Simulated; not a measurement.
# Ge4As2S4, PBEsol: a self-consistent calculation at fixed positions

Program: an electronic-structure code (development build), plane waves with its own PAW datasets. The cell is a known structure type with other elements put in, then strained and with its atoms displaced. It was generated, and needn't be a real material.

## Input

Lengths are in Å, energies in eV and positions fractional. Keys for the starting density, mixing and convergence are left out.

```yaml
crystal:
  lattice:
    - [0.016096, 3.805508, 0.020695]
    - [5.153975, -1.8809, 0.143833]
    - [-0.361284, 1.84351, -11.137963]
  atoms:
    - { symbol: Ge, position: [0.000903, 0.737671, 0.831121] }
    - { symbol: Ge, position: [0.074915, 0.228639, 0.1771] }
    - { symbol: Ge, position: [0.840317, 0.217585, 0.589966] }
    - { symbol: Ge, position: [0.150597, 0.785413, 0.377209] }
    - { symbol: As, position: [0.405887, 0.752185, 0.97154] }
    - { symbol: As, position: [0.578336, 0.233408, 0.004377] }
    - { symbol: S, position: [0.203969, 0.163792, 0.749239] }
    - { symbol: S, position: [0.800796, 0.827005, 0.214854] }
    - { symbol: S, position: [0.608117, 0.781933, 0.601438] }
    - { symbol: S, position: [0.428561, 0.219522, 0.416853] }
kpoints:
  mp_grid: { grid: [5, 4, 2], shift: [0.5, 0.0, 0.5] }
magnetization:
  spin_polarized: false
scf:
  occupations: { method: fermi_dirac }
  lower_state_search: "off"
hamiltonian:
  pseudopotentials: { kind: paw }
  xc: pbesol
basis:
  ecutwfc: 420
```

## Result

- Free energy: -30178.1855 eV per cell, -3017.8185 eV per atom (its zero depends on the PAW datasets)
- Energy extrapolated to zero smearing: -30178.0585 eV per cell
- Valence electrons: 110
- k-points at the start of the run: 20
- Spin: not polarised

Electrons near each atom are the smooth valence density's integral over a sphere (radii in Å: Ge 1.40, As 1.40, S 1.32). The spheres may overlap, only waves up to 11 Å⁻¹ are summed, and the values aren't ionic charges.

| Atom | Electrons |
|---|---|
| Ge 1 | 12.77 |
| Ge 2 | 12.85 |
| Ge 3 | 12.73 |
| Ge 4 | 12.64 |
| As 5 | 14.03 |
| As 6 | 13.83 |
| S 7 | 5.16 |
| S 8 | 5.34 |
| S 9 | 5.15 |
| S 10 | 5.22 |

Long-wave Fourier components of the smooth valence density, as its integral over the cell times exp(-iG·r), in electrons:

| h k l | d, Å | Re | Im |
|---|---|---|---|
| 0 0 1 | 11.132 | 11.9 | 0.36 |
| 0 0 2 | 5.566 | 11.8 | 3.21 |
| 0 1 0 | 5.154 | 13.3 | 0.22 |
| 0 1 -1 | 4.793 | 3.21 | 5.37 |
| 0 1 1 | 4.569 | -9.30 | 0.68 |
| 0 1 -2 | 3.906 | 33.8 | -2.17 |
| 0 0 3 | 3.711 | 7.38 | 8.28 |
| 0 1 2 | 3.668 | -35.0 | -6.63 |
| 1 0 0 | 3.551 | 9.03 | -4.80 |
| 1 -1 1 | 3.522 | 3.49 | -7.13 |
| 1 0 1 | 3.516 | -23.1 | -6.03 |
| 1 -1 0 | 3.509 | -13.0 | -2.88 |
| 1 0 -1 | 3.264 | -4.17 | -1.99 |
| 1 -1 2 | 3.225 | 7.89 | -6.99 |

This state isn't known to be the ground state.
